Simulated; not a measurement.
# Co2C2O6, a composed functional: a self-consistent calculation at fixed positions

Program: an electronic-structure code (development build), plane waves with its own PAW datasets. The cell matches entry 9007713 of the Crystallography Open Database, at 1.041 times its volume per atom.

## Input

Lengths are in Å, energies in eV and positions fractional. Keys for the starting density, mixing and convergence are left out.

```yaml
crystal:
  lattice:
    - [2.36221553, 1.36383009, 5.05467911]
    - [-2.36221553, 1.36383009, 5.05467911]
    - [0.0, -2.72765004, 5.05467911]
  atoms:
    - { symbol: Co, position: [0.0, 0.0, 0.0] }
    - { symbol: Co, position: [0.5, 0.5, 0.5] }
    - { symbol: C, position: [0.25, 0.25, 0.25] }
    - { symbol: C, position: [0.75, 0.75, 0.75] }
    - { symbol: O, position: [0.9734, 0.25, 0.5266] }
    - { symbol: O, position: [0.5266, 0.9734, 0.25] }
    - { symbol: O, position: [0.25, 0.5266, 0.9734] }
    - { symbol: O, position: [0.0266, 0.75, 0.4734] }
    - { symbol: O, position: [0.4734, 0.0266, 0.75] }
    - { symbol: O, position: [0.75, 0.4734, 0.0266] }
kpoints:
  mp_grid: { grid: [5, 5, 5], shift: [0.0, 0.0, 0.0] }
magnetization:
  spin_polarized: false
scf:
  occupations: { method: fermi_dirac }
  lower_state_search: "off"
hamiltonian:
  pseudopotentials: { kind: paw }
  xc: { exchange: r2scan, correlation: pbesol }
basis:
  ecutwfc: 500
```

## Result

- Free energy: -14191.1529 eV per cell, -1419.1153 eV per atom (its zero depends on the PAW datasets)
- Energy extrapolated to zero smearing: -14191.0058 eV per cell
- Valence electrons: 78
- k-points at the start of the run: 19
- Spin: not polarised

Electrons near each atom are the smooth valence density's integral over a sphere (radii in Å: Co 1.39, C 1.06, O 0.95). The spheres may overlap, only waves up to 11 Å⁻¹ are summed, and the values aren't ionic charges.

| Atom | Electrons |
|---|---|
| Co 1 | 16.34 |
| Co 2 | 16.34 |
| C 3 | 5.68 |
| C 4 | 5.68 |
| O 5 | 5.95 |
| O 6 | 5.95 |
| O 7 | 5.95 |
| O 8 | 5.95 |
| O 9 | 5.95 |
| O 10 | 5.95 |

Long-wave Fourier components of the smooth valence density, as its integral over the cell times exp(-iG·r), in electrons:

| h k l | d, Å | Re | Im |
|---|---|---|---|
| 1 1 0 | 3.601 | 15.8 | 0.00 |
| 0 1 1 | 3.601 | 15.8 | 0.00 |
| 1 0 1 | 3.601 | 15.8 | 0.00 |
| 1 2 1 | 2.781 | 33.2 | 0.00 |
| 2 1 1 | 2.781 | 33.2 | 0.00 |
| 1 1 2 | 2.781 | 33.2 | 0.00 |
| 2 2 2 | 2.527 | -3.97 | 0.00 |
| 0 1 -1 | 2.362 | 15.2 | 0.00 |
| 1 0 -1 | 2.362 | 15.2 | 0.00 |
| 1 -1 0 | 2.362 | 15.2 | 0.00 |
| 0 2 1 | 2.140 | 15.2 | 0.00 |
| 1 2 0 | 2.140 | -15.2 | 0.00 |
| 2 0 1 | 2.140 | -15.2 | 0.00 |
| 2 1 0 | 2.140 | 15.2 | 0.00 |

This state isn't known to be the ground state.
